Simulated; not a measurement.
# Cu2Al4O7SrC2, a composed functional: a self-consistent calculation at fixed positions

Program: an electronic-structure code (development build), plane waves with its own PAW datasets. The cell is a stack of two films. It was generated, and needn't be a real material.

## Input

Lengths are in Å, energies in eV and positions fractional. Keys for the starting density, mixing and convergence are left out.

```yaml
crystal:
  lattice:
    - [4.778124, 0.027193, 0.046477]
    - [2.364416, -4.458823, 0.065848]
    - [0.084441, -0.085416, 9.20571]
  atoms:
    - { symbol: Cu, position: [0.131801, 0.722501, 0.392809] }
    - { symbol: Cu, position: [0.821187, 0.423035, 0.552043] }
    - { symbol: Al, position: [0.079862, 0.278421, 0.105935] }
    - { symbol: Al, position: [0.659039, 0.710698, 0.110959] }
    - { symbol: Al, position: [0.647702, 0.25694, 0.130176] }
    - { symbol: Al, position: [0.485874, 0.080043, 0.46923] }
    - { symbol: O, position: [0.286032, 0.909689, 0.56088] }
    - { symbol: O, position: [0.865141, 0.862079, 0.549228] }
    - { symbol: O, position: [0.973084, 0.570602, 0.205948] }
    - { symbol: O, position: [0.478557, 0.573875, 0.203573] }
    - { symbol: O, position: [0.999983, 0.034722, 0.221714] }
    - { symbol: O, position: [0.308481, 0.420814, 0.562307] }
    - { symbol: O, position: [0.52057, 0.042662, 0.209596] }
    - { symbol: Sr, position: [0.335912, 0.693626, 0.768861] }
    - { symbol: C, position: [0.646953, 0.055763, 0.888131] }
    - { symbol: C, position: [0.74883, 0.807305, 0.931352] }
kpoints:
  mp_grid: { grid: [4, 4, 2], shift: [0.5, 0.0, 0.5] }
magnetization:
  spin_polarized: false
scf:
  occupations: { method: fermi_dirac, width: 0.0489 }
  lower_state_search: "off"
hamiltonian:
  pseudopotentials: { kind: paw }
  xc: { exchange: rpw86, correlation: lda }
basis:
  ecutwfc: 420
```

## Result

- Free energy: -23821.3385 eV per cell, -1488.8337 eV per atom (its zero depends on the PAW datasets)
- Energy extrapolated to zero smearing: -23821.3101 eV per cell
- Valence electrons: 110
- k-points at the start of the run: 16
- Spin: not polarised

Electrons near each atom are the smooth valence density's integral over a sphere (radii in Å: Cu 1.40, Al 1.40, O 0.95, Sr 1.40, C 1.06). The spheres may overlap, only waves up to 11 Å⁻¹ are summed, and the values aren't ionic charges.

| Atom | Electrons |
|---|---|
| Cu 1 | 18.91 |
| Cu 2 | 18.10 |
| Al 3 | 4.22 |
| Al 4 | 6.20 |
| Al 5 | 5.60 |
| Al 6 | 3.65 |
| O 7 | 5.80 |
| O 8 | 5.73 |
| O 9 | 6.03 |
| O 10 | 6.04 |
| O 11 | 5.87 |
| O 12 | 5.74 |
| O 13 | 5.98 |
| Sr 14 | 8.17 |
| C 15 | 4.40 |
| C 16 | 4.70 |

Long-wave Fourier components of the smooth valence density, as its integral over the cell times exp(-iG·r), in electrons:

| h k l | d, Å | Re | Im |
|---|---|---|---|
| 0 0 1 | 9.203 | -31.8 | -14.6 |
| 0 0 2 | 4.602 | 7.75 | -11.9 |
| 0 1 0 | 4.472 | -11.3 | 21.2 |
| 1 0 0 | 4.234 | 12.0 | -0.77 |
| 1 1 0 | 4.194 | 11.9 | 4.67 |
| 0 1 1 | 4.052 | 19.4 | -8.84 |
| 0 1 -1 | 3.992 | 7.77 | -4.08 |
| 1 0 1 | 3.858 | -21.9 | -2.53 |
| 1 1 1 | 3.854 | -0.66 | 0.63 |
| 1 0 -1 | 3.835 | -11.3 | 15.0 |
| 1 1 -1 | 3.780 | -20.6 | 3.71 |
| 0 1 2 | 3.238 | -24.5 | 3.98 |
| 0 1 -2 | 3.177 | 10.9 | -11.6 |
| 1 1 2 | 3.140 | -25.6 | 3.29 |

This state isn't known to be the ground state.
